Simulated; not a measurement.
# F5VHf, r2SCAN: a self-consistent calculation at fixed positions

Program: an electronic-structure code (development build), plane waves with its own PAW datasets. The cell is a crystal's, with a point defect. It was generated, and needn't be a real material.

## Input

Lengths are in Å, energies in eV and positions fractional. Keys for the starting density, mixing and convergence are left out.

```yaml
crystal:
  lattice:
    - [0.046493, 3.708412, 3.83386]
    - [4.06727, -0.075435, 3.955788]
    - [4.001571, 3.76464, -0.009735]
  atoms:
    - { symbol: F, position: [0.247079, 0.239183, 0.751288] }
    - { symbol: F, position: [0.761682, 0.257043, 0.218374] }
    - { symbol: F, position: [0.251891, 0.736224, 0.768767] }
    - { symbol: F, position: [0.263427, 0.760108, 0.223133] }
    - { symbol: F, position: [0.75555, 0.228063, 0.766105] }
    - { symbol: V, position: [0.511433, 0.499235, 0.500829] }
    - { symbol: Hf, position: [0.01801, 0.983166, 0.000938] }
kpoints:
  mp_grid: { grid: [4, 4, 4], shift: [0.5, 0.5, 0.0] }
magnetization:
  spin_polarized: false
scf:
  occupations: { method: gaussian, width: 0.1973 }
  lower_state_search: "off"
hamiltonian:
  pseudopotentials: { kind: paw }
  xc: r2scan
basis:
  ecutwfc: 500
```

## Result

- Free energy: -22703.1766 eV per cell, -3243.3109 eV per atom (its zero depends on the PAW datasets)
- Energy extrapolated to zero smearing: -22703.0890 eV per cell
- Valence electrons: 74
- k-points at the start of the run: 32
- Spin: not polarised

Electrons near each atom are the smooth valence density's integral over a sphere (radii in Å: F 0.96, V 1.40, Hf 1.40). The spheres may overlap, only waves up to 11 Å⁻¹ are summed, and the values aren't ionic charges.

| Atom | Electrons |
|---|---|
| F 1 | 6.84 |
| F 2 | 6.79 |
| F 3 | 6.83 |
| F 4 | 6.95 |
| F 5 | 6.88 |
| V 6 | 12.31 |
| Hf 7 | 25.28 |

Long-wave Fourier components of the smooth valence density, as its integral over the cell times exp(-iG·r), in electrons:

| h k l | d, Å | Re | Im |
|---|---|---|---|
| 0 1 0 | 4.595 | 11.6 | -4.04 |
| 0 0 1 | 4.497 | 14.5 | 6.21 |
| 1 1 1 | 4.473 | 12.1 | -5.63 |
| 1 0 0 | 4.406 | 10.8 | -7.71 |
| 0 1 1 | 4.010 | 35.9 | 2.46 |
| 1 1 0 | 3.897 | 47.3 | -1.94 |
| 1 0 1 | 3.773 | 35.1 | -2.70 |
| 1 2 1 | 2.835 | 19.2 | 0.26 |
| 0 1 -1 | 2.758 | 18.8 | 1.21 |
| 1 0 -1 | 2.756 | 18.8 | -2.60 |
| 1 -1 0 | 2.753 | 8.11 | -2.73 |
| 1 1 2 | 2.742 | 9.11 | -1.66 |
| 2 1 1 | 2.665 | 18.2 | -3.43 |
| 0 2 1 | 2.428 | 8.53 | -1.65 |

This state isn't known to be the ground state.
